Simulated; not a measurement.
# Dy2Cl2O4H4, PBE: a self-consistent calculation at fixed positions

Program: an electronic-structure code (development build), plane waves with its own PAW datasets. The cell is strained, with displaced atoms. It was generated, and needn't be a real material.

## Input

Lengths are in Å, energies in eV and positions fractional. Keys for the starting density, mixing and convergence are left out.

```yaml
crystal:
  lattice:
    - [6.103526, -0.038784, 0.007509]
    - [-0.022828, 3.47763, 0.03638]
    - [-2.010155, 0.075604, 6.275931]
  atoms:
    - { symbol: Dy, position: [0.278841, 0.24137, 0.118479] }
    - { symbol: Dy, position: [0.729805, 0.799734, 0.893149] }
    - { symbol: Cl, position: [0.233138, 0.736923, 0.449406] }
    - { symbol: Cl, position: [0.744342, 0.2523, 0.579352] }
    - { symbol: O, position: [0.096083, 0.747019, 0.921114] }
    - { symbol: O, position: [0.893462, 0.257959, 0.088797] }
    - { symbol: H, position: [0.12028, 0.742066, 0.757703] }
    - { symbol: H, position: [0.89281, 0.255106, 0.255251] }
    - { symbol: O, position: [0.52992, 0.742938, 0.16711] }
    - { symbol: O, position: [0.458379, 0.27029, 0.839722] }
    - { symbol: H, position: [0.676772, 0.7418, 0.291119] }
    - { symbol: H, position: [0.332847, 0.244344, 0.696685] }
kpoints:
  mp_grid: { grid: [3, 5, 3], shift: [0.0, 0.0, 0.0] }
magnetization:
  spin_polarized: false
scf:
  occupations: { method: fermi_dirac }
  lower_state_search: "off"
hamiltonian:
  pseudopotentials: { kind: paw }
  xc: pbe
basis:
  ecutwfc: 420
```

## Result

- Free energy: -25706.6323 eV per cell, -2142.2194 eV per atom (its zero depends on the PAW datasets)
- Energy extrapolated to zero smearing: -25705.8666 eV per cell
- Valence electrons: 82
- k-points at the start of the run: 23
- Spin: not polarised

Electrons near each atom are the smooth valence density's integral over a sphere (radii in Å: Dy 1.40, Cl 1.28, O 0.95, H 0.66). The spheres may overlap, only waves up to 11 Å⁻¹ are summed, and the values aren't ionic charges.

| Atom | Electrons |
|---|---|
| Dy 1 | 18.00 |
| Dy 2 | 18.09 |
| Cl 3 | 6.26 |
| Cl 4 | 6.29 |
| O 5 | 5.81 |
| O 6 | 5.84 |
| H 7 | 0.71 |
| H 8 | 0.76 |
| O 9 | 5.85 |
| O 10 | 5.83 |
| H 11 | 0.94 |
| H 12 | 0.92 |

Long-wave Fourier components of the smooth valence density, as its integral over the cell times exp(-iG·r), in electrons:

| h k l | d, Å | Re | Im |
|---|---|---|---|
| 0 0 1 | 6.277 | 30.7 | -0.39 |
| 1 0 0 | 5.815 | -6.38 | 0.03 |
| 1 0 -1 | 5.109 | 16.0 | 0.73 |
| 1 0 1 | 3.737 | -17.0 | 1.38 |
| 0 1 0 | 3.477 | 3.38 | -0.63 |
| 1 0 -2 | 3.198 | 21.2 | -0.23 |
| 0 0 2 | 3.139 | 7.46 | -1.31 |
| 0 1 1 | 3.068 | -6.89 | 1.80 |
| 0 1 -1 | 3.015 | 13.2 | -1.87 |
| 2 0 -1 | 3.010 | -11.2 | 2.44 |
| 1 -1 0 | 2.992 | 14.0 | 2.10 |
| 1 1 0 | 2.976 | -14.3 | 4.68 |
| 2 0 0 | 2.907 | -19.9 | 1.10 |
| 1 -1 -1 | 2.904 | 13.4 | 2.79 |

This state isn't known to be the ground state.
